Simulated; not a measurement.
# Dy2Ag4In2, PBE: a self-consistent calculation at fixed positions

Program: an electronic-structure code (development build), plane waves with its own PAW datasets. The cell matches entry 1509790 of the Crystallography Open Database, at 0.974 times its volume per atom.

## Input

Lengths are in Å, energies in eV and positions fractional. Keys for the starting density, mixing and convergence are left out.

```yaml
crystal:
  lattice:
    - [3.42463309, 3.42463309, 6.84926618]
    - [-3.42463309, 3.42463309, 0.0]
    - [3.42463309, 3.42463309, 0.0]
  atoms:
    - { symbol: Dy, position: [0.0, 0.0, 0.0] }
    - { symbol: Dy, position: [0.5, 0.5, 0.0] }
    - { symbol: Ag, position: [0.25, 0.0, 0.25] }
    - { symbol: Ag, position: [0.75, 0.5, 0.25] }
    - { symbol: Ag, position: [0.25, 0.5, 0.75] }
    - { symbol: Ag, position: [0.75, 0.0, 0.75] }
    - { symbol: In, position: [0.0, 0.5, 0.5] }
    - { symbol: In, position: [0.5, 0.0, 0.5] }
kpoints:
  mp_grid: { grid: [3, 4, 5], shift: [0.5, 0.5, 0.0] }
magnetization:
  spin_polarized: true
scf:
  occupations: { method: fermi_dirac }
hamiltonian:
  pseudopotentials: { kind: paw }
  xc: pbe
basis:
  ecutwfc: 420
```

## Result

- Free energy: -62771.2875 eV per cell, -7846.4109 eV per atom (its zero depends on the PAW datasets)
- Energy extrapolated to zero smearing: -62771.0965 eV per cell
- Valence electrons: 142
- k-points at the start of the run: 16
- Spin: collinear
- Total spin moment of the cell: about 9.5 μB

Electrons near each atom are the smooth valence density's integral over a sphere (radii in Å: Dy 1.40, Ag 1.40, In 1.40). The spheres may overlap, only waves up to 11 Å⁻¹ are summed, and the values aren't ionic charges. The spin moments are the program's own, from other spheres that don't overlap.

| Atom | Electrons | Spin moment, μB |
|---|---|---|
| Dy 1 | 17.89 | 4.68 |
| Dy 2 | 17.89 | 4.68 |
| Ag 3 | 18.17 | 0.00 |
| Ag 4 | 18.17 | 0.00 |
| Ag 5 | 18.17 | 0.00 |
| Ag 6 | 18.17 | 0.00 |
| In 7 | 11.54 | 0.00 |
| In 8 | 11.54 | 0.00 |

Long-wave Fourier components of the smooth valence density, as its integral over the cell times exp(-iG·r), in electrons:

| h k l | d, Å | Re | Im |
|---|---|---|---|
| 0 0 1 | 3.954 | 11.1 | 0.00 |
| 1 1 0 | 3.954 | 11.1 | 0.00 |
| 1 -1 0 | 3.954 | 11.1 | 0.00 |
| 2 0 1 | 3.954 | 11.1 | 0.00 |
| 1 1 1 | 3.425 | -10.8 | 0.00 |
| 1 -1 1 | 3.425 | -10.8 | 0.00 |
| 2 0 0 | 3.425 | -10.8 | 0.00 |
| 0 2 0 | 2.422 | 75.0 | 0.00 |
| 1 1 -1 | 2.422 | 75.0 | 0.00 |
| 1 -1 -1 | 2.422 | 75.0 | 0.00 |
| 2 0 2 | 2.422 | 75.0 | 0.00 |
| 3 1 1 | 2.422 | 75.0 | 0.00 |
| 3 -1 1 | 2.422 | 75.0 | 0.00 |
| 0 2 1 | 2.065 | 8.05 | 0.00 |

This state isn't known to be the ground state. An open f shell has many self-consistent states, and a run often ends in a higher one.
